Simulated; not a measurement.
# Ti4C4O12, PBE +U: a self-consistent calculation at fixed positions

Program: an electronic-structure code (development build), plane waves with its own PAW datasets. The cell is a known structure type with other elements put in, at an estimated volume. It was generated, and needn't be a real material.

## Input

Lengths are in Å, energies in eV and positions fractional. Keys for the starting density, mixing and convergence are left out.

```yaml
crystal:
  lattice:
    - [2.3353111, 4.04487506, 0.0]
    - [-4.6706222, 8.08975011, 0.0]
    - [0.0, -2.69657999, 5.15688613]
  atoms:
    - { symbol: Ti, position: [0.0, 0.0, 0.0], spin: 1.0 }
    - { symbol: Ti, position: [0.0, 0.5, 0.0], spin: 1.0 }
    - { symbol: Ti, position: [0.5, 0.25, 0.5], spin: -1.0 }
    - { symbol: Ti, position: [0.5, 0.75, 0.5], spin: -1.0 }
    - { symbol: C, position: [0.25, 0.125, 0.75] }
    - { symbol: C, position: [0.25, 0.625, 0.75] }
    - { symbol: C, position: [0.75, 0.375, 0.25] }
    - { symbol: C, position: [0.75, 0.875, 0.25] }
    - { symbol: O, position: [0.5114, 0.4943, 0.75] }
    - { symbol: O, position: [0.5114, 0.9943, 0.75] }
    - { symbol: O, position: [0.25, 0.2557, 0.75] }
    - { symbol: O, position: [0.25, 0.7557, 0.75] }
    - { symbol: O, position: [0.9886, 0.125, 0.75] }
    - { symbol: O, position: [0.9886, 0.625, 0.75] }
    - { symbol: O, position: [0.4886, 0.0057, 0.25] }
    - { symbol: O, position: [0.4886, 0.5057, 0.25] }
    - { symbol: O, position: [0.75, 0.2443, 0.25] }
    - { symbol: O, position: [0.75, 0.7443, 0.25] }
    - { symbol: O, position: [0.0114, 0.375, 0.25] }
    - { symbol: O, position: [0.0114, 0.875, 0.25] }
kpoints:
  mp_grid: { grid: [5, 3, 4], shift: [0.5, 0.0, 0.5] }
magnetization:
  spin_polarized: true
scf:
  occupations: { method: fermi_dirac }
hamiltonian:
  pseudopotentials: { kind: paw }
  xc: pbe
  hubbard:
    projectors: all-electron-ortho-atomic
    sites: [{ species: Ti, l: d, u_eff: 3.66 }]
basis:
  ecutwfc: 420
```

## Result

- Free energy: -17807.1503 eV per cell, -890.3575 eV per atom (its zero depends on the PAW datasets)
- Energy extrapolated to zero smearing: -17807.1503 eV per cell
- Valence electrons: 136
- k-points at the start of the run: 30
- Spin: collinear
- Total spin moment of the cell: about 0.0 μB

Electrons near each atom are the smooth valence density's integral over a sphere (radii in Å: Ti 1.40, C 1.06, O 0.95). The spheres may overlap, only waves up to 11 Å⁻¹ are summed, and the values aren't ionic charges. The spin moments are the program's own, from other spheres that don't overlap.

| Atom | Electrons | Spin moment, μB |
|---|---|---|
| Ti 1 | 11.02 | 1.40 |
| Ti 2 | 11.02 | 1.40 |
| Ti 3 | 11.02 | -1.40 |
| Ti 4 | 11.02 | -1.40 |
| C 5 | 6.84 | 0.00 |
| C 6 | 6.84 | 0.00 |
| C 7 | 6.84 | 0.00 |
| C 8 | 6.84 | 0.00 |
| O 9 | 6.14 | 0.00 |
| O 10 | 6.14 | 0.00 |
| O 11 | 6.14 | 0.00 |
| O 12 | 6.14 | 0.00 |
| O 13 | 6.14 | 0.00 |
| O 14 | 6.14 | 0.00 |
| O 15 | 6.14 | 0.00 |
| O 16 | 6.14 | 0.00 |
| O 17 | 6.14 | 0.00 |
| O 18 | 6.14 | 0.00 |
| O 19 | 6.14 | 0.00 |
| O 20 | 6.14 | 0.00 |

Long-wave Fourier components of the smooth valence density, as its integral over the cell times exp(-iG·r), in electrons:

| h k l | d, Å | Re | Im |
|---|---|---|---|
| 1 2 0 | 3.584 | 6.77 | 0.00 |
| 1 0 -1 | 3.584 | 6.77 | 0.00 |
| 0 2 -1 | 3.584 | 6.77 | 0.00 |
| 1 0 1 | 2.795 | 50.2 | 0.00 |
| 0 2 1 | 2.795 | 50.2 | 0.00 |
| 1 2 -2 | 2.795 | 50.2 | 0.00 |
| 0 0 2 | 2.578 | -29.0 | 0.00 |
| 1 -2 0 | 2.335 | 12.3 | 0.00 |
| 2 2 -1 | 2.335 | 12.3 | 0.00 |
| 1 4 -1 | 2.335 | 12.3 | 0.00 |
| 1 -2 1 | 2.127 | -28.3 | 0.00 |
| 1 -2 -1 | 2.127 | 28.3 | 0.00 |
| 2 2 0 | 2.127 | 28.3 | 0.00 |
| 1 4 0 | 2.127 | -28.3 | 0.00 |

This state isn't known to be the ground state.
